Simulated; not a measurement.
# Sn3Mg3La3, a composed functional: a self-consistent calculation at fixed positions

Program: an electronic-structure code (development build), plane waves with its own PAW datasets. The cell is a slab in vacuum. It was generated, and needn't be a real material.

## Input

Lengths are in Å, energies in eV and positions fractional. Keys for the starting density, mixing and convergence are left out.

```yaml
crystal:
  lattice:
    - [8.093125, 0.0, 0.0]
    - [-3.941903, -8.416537, 0.0]
    - [0.0, 0.0, 15.913594]
  atoms:
    - { symbol: Sn, position: [0.658299, 0.31499, 0.014016] }
    - { symbol: Sn, position: [0.272171, 0.539709, 0.096119] }
    - { symbol: Sn, position: [0.97401, 0.937734, 0.048346] }
    - { symbol: Mg, position: [0.844869, 0.93479, 0.24148] }
    - { symbol: Mg, position: [0.681883, 0.602352, 0.11259] }
    - { symbol: Mg, position: [0.129781, 0.756472, 0.178416] }
    - { symbol: La, position: [0.873888, 0.322305, 0.202404] }
    - { symbol: La, position: [0.311113, 0.208697, 0.156826] }
    - { symbol: La, position: [0.545656, 0.935506, 0.049902] }
kpoints:
  mp_grid: { grid: [3, 2, 1], shift: [0.5, 0.0, 0.0] }
magnetization:
  spin_polarized: false
scf:
  occupations: { method: fermi_dirac, width: 0.0301 }
  lower_state_search: "off"
hamiltonian:
  pseudopotentials: { kind: paw }
  xc:
    exchange: { pbe: { weight: 1.0, kappa: 1.17, mu: 0.2459 } }
    correlation: lyp
basis:
  ecutwfc: 420
```

## Result

- Free energy: -42771.5993 eV per cell, -4752.3999 eV per atom (its zero depends on the PAW datasets)
- Energy extrapolated to zero smearing: -42771.5831 eV per cell
- Valence electrons: 105
- k-points at the start of the run: 4
- Spin: not polarised

Electrons near each atom are the smooth valence density's integral over a sphere (radii in Å: Sn 1.40, Mg 1.40, La 1.40). The spheres may overlap, only waves up to 11 Å⁻¹ are summed, and the values aren't ionic charges.

| Atom | Electrons |
|---|---|
| Sn 1 | 12.18 |
| Sn 2 | 12.21 |
| Sn 3 | 12.18 |
| Mg 4 | 8.75 |
| Mg 5 | 8.79 |
| Mg 6 | 8.78 |
| La 7 | 8.12 |
| La 8 | 8.15 |
| La 9 | 8.12 |

Long-wave Fourier components of the smooth valence density, as its integral over the cell times exp(-iG·r), in electrons:

| h k l | d, Å | Re | Im |
|---|---|---|---|
| 0 0 1 | 15.914 | 69.2 | -60.0 |
| 0 1 0 | 8.416 | 2.61 | 1.18 |
| 0 0 2 | 7.957 | 10.5 | -58.3 |
| 0 1 1 | 7.440 | 2.94 | -0.93 |
| 0 1 -1 | 7.440 | -5.24 | 0.87 |
| 1 0 0 | 7.329 | 5.99 | 9.98 |
| 1 -1 0 | 7.258 | 5.29 | -3.62 |
| 1 0 1 | 6.657 | -2.65 | -5.03 |
| 1 0 -1 | 6.657 | -5.39 | 16.5 |
| 1 -1 1 | 6.604 | 4.08 | -10.8 |
| 1 -1 -1 | 6.604 | 0.80 | -0.40 |
| 0 1 2 | 5.782 | 5.38 | 4.00 |
| 0 1 -2 | 5.782 | -7.70 | -9.86 |
| 1 0 2 | 5.391 | -22.0 | 3.58 |

This state isn't known to be the ground state.
